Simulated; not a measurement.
# ScH2, Hartree-Fock: a self-consistent calculation at fixed positions

Program: an electronic-structure code (development build), plane waves with its own PAW datasets. The cell is a known structure type with other elements put in, at an estimated volume. It was generated, and needn't be a real material.

## Input

Lengths are in Å, energies in eV and positions fractional. Keys for the starting density, mixing and convergence are left out.

```yaml
crystal:
  lattice:
    - [-1.844134, 1.844134, 2.262437]
    - [1.844134, -1.844134, 2.262437]
    - [1.844134, 1.844134, -2.262437]
  atoms:
    - { symbol: Sc, position: [0.0, 0.0, 0.0] }
    - { symbol: H, position: [0.75, 0.25, 0.5] }
    - { symbol: H, position: [0.25, 0.75, 0.5] }
kpoints:
  mp_grid: { grid: [4, 4, 4], shift: [0, 0, 0] }
magnetization:
  spin_polarized: false
scf:
  occupations: { method: fermi_dirac, width: 0.0711 }
hamiltonian:
  pseudopotentials: { kind: paw }
  xc: hf
basis:
  ecutwfc: 420
```

## Result

The hybrid ran on the mesh above. Its free energy and density were then corrected to a 6×6×7 mesh, by adding the change that a PBE run showed between the two meshes.

- Free energy: -2146.8171 eV per cell, -715.6057 eV per atom (its zero depends on the PAW datasets)
- Valence electrons: 13
- k-points at the start of the run: 13
- Spin: not polarised

Electrons near each atom are the smooth valence density's integral over a sphere (radii in Å: Sc 1.40, H 0.66). The spheres may overlap, only waves up to 11 Å⁻¹ are summed, and the values aren't ionic charges.

| Atom | Electrons |
|---|---|
| Sc 1 | 9.20 |
| H 2 | 0.73 |
| H 3 | 0.73 |

Long-wave Fourier components of the smooth valence density, as the integral over the cell of the density times exp(-iG·r), in electrons:

| h k l | d, Å | Re | Im |
|---|---|---|---|
| 1 0 -1 | 2.859 | 5.79 | 0.00 |
| 0 1 0 | 2.859 | 5.79 | 0.00 |
| 0 1 -1 | 2.859 | 5.79 | 0.00 |
| 1 0 0 | 2.859 | 5.79 | 0.00 |
| 0 0 1 | 2.608 | 4.01 | 0.00 |
| 1 -1 0 | 2.608 | 4.01 | 0.00 |
| 1 1 -1 | 2.262 | 3.46 | 0.00 |
| 1 -1 1 | 1.844 | 4.48 | 0.00 |
| 1 -1 -1 | 1.844 | 4.48 | 0.00 |
| 1 1 -2 | 1.709 | 3.92 | 0.00 |
| 2 0 -1 | 1.709 | 3.91 | 0.00 |
| 0 2 -1 | 1.709 | 3.91 | 0.00 |
| 1 1 0 | 1.709 | 3.92 | 0.00 |
| 0 1 1 | 1.550 | 2.58 | 0.00 |

This state isn't known to be the ground state.
